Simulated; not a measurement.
# Nd4Se8, PBE: a self-consistent calculation at fixed positions

Program: an electronic-structure code (development build), plane waves with its own PAW datasets. The cell is a known structure type with other elements put in, then strained and with its atoms displaced. It was generated, and needn't be a real material.

## Input

Lengths are in Å, energies in eV and positions fractional. Keys for the starting density, mixing and convergence are left out.

```yaml
crystal:
  lattice:
    - [6.800895, -0.083023, -0.298261]
    - [-0.083023, 6.926903, 0.027899]
    - [-0.298261, 0.027899, 6.933996]
  atoms:
    - { symbol: Nd, position: [3.2e-05, 0.010414, 0.005212] }
    - { symbol: Nd, position: [0.499086, 0.012555, 0.506059] }
    - { symbol: Nd, position: [0.49827, 0.491387, 0.002568] }
    - { symbol: Nd, position: [0.980647, 0.5067, 0.491048] }
    - { symbol: Se, position: [0.399919, 0.386728, 0.381515] }
    - { symbol: Se, position: [0.111067, 0.607555, 0.890478] }
    - { symbol: Se, position: [0.872951, 0.121432, 0.613176] }
    - { symbol: Se, position: [0.606549, 0.866247, 0.107473] }
    - { symbol: Se, position: [0.620047, 0.629141, 0.605968] }
    - { symbol: Se, position: [0.895147, 0.380042, 0.105562] }
    - { symbol: Se, position: [0.113633, 0.885425, 0.393579] }
    - { symbol: Se, position: [0.377963, 0.102612, 0.893385] }
kpoints:
  mp_grid: { grid: [3, 3, 3], shift: [0.0, 0.5, 0.5] }
magnetization:
  spin_polarized: false
scf:
  occupations: { method: fermi_dirac }
  lower_state_search: "off"
hamiltonian:
  pseudopotentials: { kind: paw }
  xc: pbe
basis:
  ecutwfc: 420
```

## Result

- Free energy: -73085.6719 eV per cell, -6090.4727 eV per atom (its zero depends on the PAW datasets)
- Energy extrapolated to zero smearing: -73084.5418 eV per cell
- Valence electrons: 184
- k-points at the start of the run: 14
- Spin: not polarised

Electrons near each atom are the smooth valence density's integral over a sphere (radii in Å: Nd 1.40, Se 1.40). The spheres may overlap, only waves up to 11 Å⁻¹ are summed, and the values aren't ionic charges.

| Atom | Electrons |
|---|---|
| Nd 1 | 11.52 |
| Nd 2 | 11.58 |
| Nd 3 | 11.56 |
| Nd 4 | 11.52 |
| Se 5 | 15.03 |
| Se 6 | 15.03 |
| Se 7 | 15.09 |
| Se 8 | 15.02 |
| Se 9 | 15.05 |
| Se 10 | 15.10 |
| Se 11 | 15.07 |
| Se 12 | 15.06 |

Long-wave Fourier components of the smooth valence density, as its integral over the cell times exp(-iG·r), in electrons:

| h k l | d, Å | Re | Im |
|---|---|---|---|
| 0 1 0 | 6.925 | -0.19 | 0.04 |
| 0 0 1 | 6.914 | 0.88 | -0.97 |
| 1 0 0 | 6.780 | -0.50 | 2.01 |
| 1 0 -1 | 5.065 | 2.44 | -4.84 |
| 0 1 1 | 4.909 | -1.13 | 1.27 |
| 1 -1 0 | 4.903 | -0.94 | -0.75 |
| 0 1 -1 | 4.877 | -0.98 | -3.74 |
| 1 1 0 | 4.788 | -1.19 | -3.93 |
| 1 0 1 | 4.644 | -0.03 | -3.40 |
| 1 -1 -1 | 4.133 | -6.48 | 7.30 |
| 1 1 -1 | 4.045 | -9.82 | -0.47 |
| 1 -1 1 | 3.879 | -9.14 | 0.95 |
| 1 1 1 | 3.836 | -10.5 | -4.73 |
| 0 2 0 | 3.463 | 38.7 | -1.65 |

This state isn't known to be the ground state.
